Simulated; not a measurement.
# Li2AgSn, HSE06 with spin-orbit coupling: a self-consistent calculation at fixed positions

Program: an electronic-structure code (development build), plane waves with its own PAW datasets. The cell matches entry 1509449 of the Crystallography Open Database, at 0.991 times its volume per atom.

## Input

Lengths are in Å, energies in eV and positions fractional. Keys for the starting density, mixing and convergence are left out.

```yaml
crystal:
  lattice:
    - [0.0, 3.272037, 3.272037]
    - [3.272037, 0.0, 3.272037]
    - [3.272037, 3.272037, 0.0]
  atoms:
    - { symbol: Li, position: [0.5, 0.5, 0.5] }
    - { symbol: Ag, position: [0.75, 0.75, 0.75] }
    - { symbol: Li, position: [0.25, 0.25, 0.25] }
    - { symbol: Sn, position: [0.0, 0.0, 0.0] }
kpoints:
  mp_grid: { grid: [3, 3, 3], shift: [0, 0, 0] }
magnetization:
  noncollinear: true
  spin_orbit: true
scf:
  occupations: { method: fermi_dirac }
hamiltonian:
  pseudopotentials: { kind: paw_fr }
  xc: hse06
basis:
  ecutwfc: 420
```

## Result

The hybrid ran on the mesh above. Its free energy and density were then corrected to a 5×5×5 mesh, by adding the change that a PBE run showed between the two meshes.

- Free energy: -14030.3189 eV per cell, -3507.5797 eV per atom (its zero depends on the PAW datasets)
- Valence electrons: 39
- k-points at the start of the run: 4
- Spin: spinor wavefunctions, with every site's spin moment under 0.01 μB

Electrons near each atom are the smooth valence density's integral over a sphere (radii in Å: Li 1.40, Ag 1.40, Sn 1.40). The spheres may overlap, only waves up to 11 Å⁻¹ are summed, and the values aren't ionic charges.

| Atom | Electrons |
|---|---|
| Li 1 | 2.66 |
| Ag 2 | 18.15 |
| Li 3 | 2.74 |
| Sn 4 | 12.30 |

Long-wave Fourier components of the smooth valence density, as its integral over the cell times exp(-iG·r), in electrons:

| h k l | d, Å | Re | Im |
|---|---|---|---|
| 0 0 1 | 3.778 | 7.62 | 12.5 |
| 0 1 0 | 3.778 | 7.62 | 12.5 |
| 1 0 0 | 3.778 | 7.62 | 12.5 |
| 1 1 1 | 3.778 | 7.62 | -12.5 |
| 0 1 1 | 3.272 | -4.66 | 0.00 |
| 1 0 1 | 3.272 | -4.66 | 0.00 |
| 1 1 0 | 3.272 | -4.66 | 0.00 |
| 0 1 -1 | 2.314 | 19.4 | 0.00 |
| 1 0 -1 | 2.314 | 19.4 | 0.00 |
| 1 1 2 | 2.314 | 19.4 | 0.00 |
| 1 2 1 | 2.314 | 19.4 | 0.00 |
| 1 -1 0 | 2.314 | 19.4 | 0.00 |
| 2 1 1 | 2.314 | 19.4 | 0.00 |
| 0 1 2 | 1.973 | 3.62 | -6.69 |

This state isn't known to be the ground state.
